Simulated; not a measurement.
# Bi2Li2F8P, PBEsol: a self-consistent calculation at fixed positions

Program: an electronic-structure code (development build), plane waves with its own PAW datasets. The cell is a crystal's, with a point defect. It was generated, and needn't be a real material.

## Input

Lengths are in Å, energies in eV and positions fractional. Keys for the starting density, mixing and convergence are left out.

```yaml
crystal:
  lattice:
    - [-0.00106, 5.5592, -0.001042]
    - [5.561074, -0.00106, 0.000853]
    - [2.779097, 2.780183, -5.937145]
  atoms:
    - { symbol: Bi, position: [0.992805, 0.009982, 0.002379] }
    - { symbol: Bi, position: [0.734296, 0.254802, 0.510829] }
    - { symbol: Li, position: [0.526194, 0.497161, 0.984214] }
    - { symbol: Li, position: [0.239399, 0.76191, 0.482106] }
    - { symbol: F, position: [0.332952, 0.387594, 0.633114] }
    - { symbol: F, position: [0.131252, 0.261905, 0.176179] }
    - { symbol: F, position: [0.044654, 0.949764, 0.657843] }
    - { symbol: F, position: [0.687004, 0.572277, 0.159172] }
    - { symbol: F, position: [0.436995, 0.883441, 0.84539] }
    - { symbol: F, position: [0.638244, 0.004291, 0.323296] }
    - { symbol: F, position: [0.734178, 0.317034, 0.831004] }
    - { symbol: F, position: [0.052185, 0.682426, 0.352494] }
    - { symbol: P, position: [0.760013, 0.640198, 0.626086] }
kpoints:
  mp_grid: { grid: [4, 4, 3], shift: [0.5, 0.5, 0.5] }
magnetization:
  spin_polarized: false
scf:
  occupations: { method: fermi_dirac }
  lower_state_search: "off"
hamiltonian:
  pseudopotentials: { kind: paw }
  xc: pbesol
basis:
  ecutwfc: 420
```

## Result

- Free energy: -32035.0801 eV per cell, -2464.2369 eV per atom (its zero depends on the PAW datasets)
- Energy extrapolated to zero smearing: -32035.0301 eV per cell
- Valence electrons: 97
- k-points at the start of the run: 24
- Spin: not polarised

Electrons near each atom are the smooth valence density's integral over a sphere (radii in Å: Bi 1.40, Li 1.40, F 0.96, P 1.39). The spheres may overlap, only waves up to 11 Å⁻¹ are summed, and the values aren't ionic charges.

| Atom | Electrons |
|---|---|
| Bi 1 | 12.40 |
| Bi 2 | 12.61 |
| Li 3 | 3.51 |
| Li 4 | 3.50 |
| F 5 | 6.66 |
| F 6 | 6.64 |
| F 7 | 6.65 |
| F 8 | 6.64 |
| F 9 | 6.65 |
| F 10 | 6.66 |
| F 11 | 6.77 |
| F 12 | 6.71 |
| P 13 | 5.00 |

Long-wave Fourier components of the smooth valence density, as its integral over the cell times exp(-iG·r), in electrons:

| h k l | d, Å | Re | Im |
|---|---|---|---|
| 0 0 1 | 5.937 | -4.22 | 2.26 |
| 0 1 0 | 5.037 | 7.56 | -8.74 |
| 0 1 1 | 5.035 | 10.5 | 5.93 |
| 1 0 1 | 5.035 | 6.03 | -9.82 |
| 1 0 0 | 5.034 | 8.37 | 13.8 |
| 1 -1 0 | 3.932 | 2.43 | -4.45 |
| 1 1 1 | 3.931 | 2.98 | -4.38 |
| 1 -1 1 | 3.279 | 20.3 | 2.98 |
| 1 -1 -1 | 3.278 | 11.6 | 4.04 |
| 1 1 2 | 3.278 | 15.8 | 2.03 |
| 1 1 0 | 3.277 | 17.8 | -1.52 |
| 0 1 -1 | 3.225 | 1.50 | -1.17 |
| 1 0 2 | 3.225 | -0.40 | -2.69 |
| 0 1 2 | 3.224 | -4.54 | 4.26 |

This state isn't known to be the ground state.
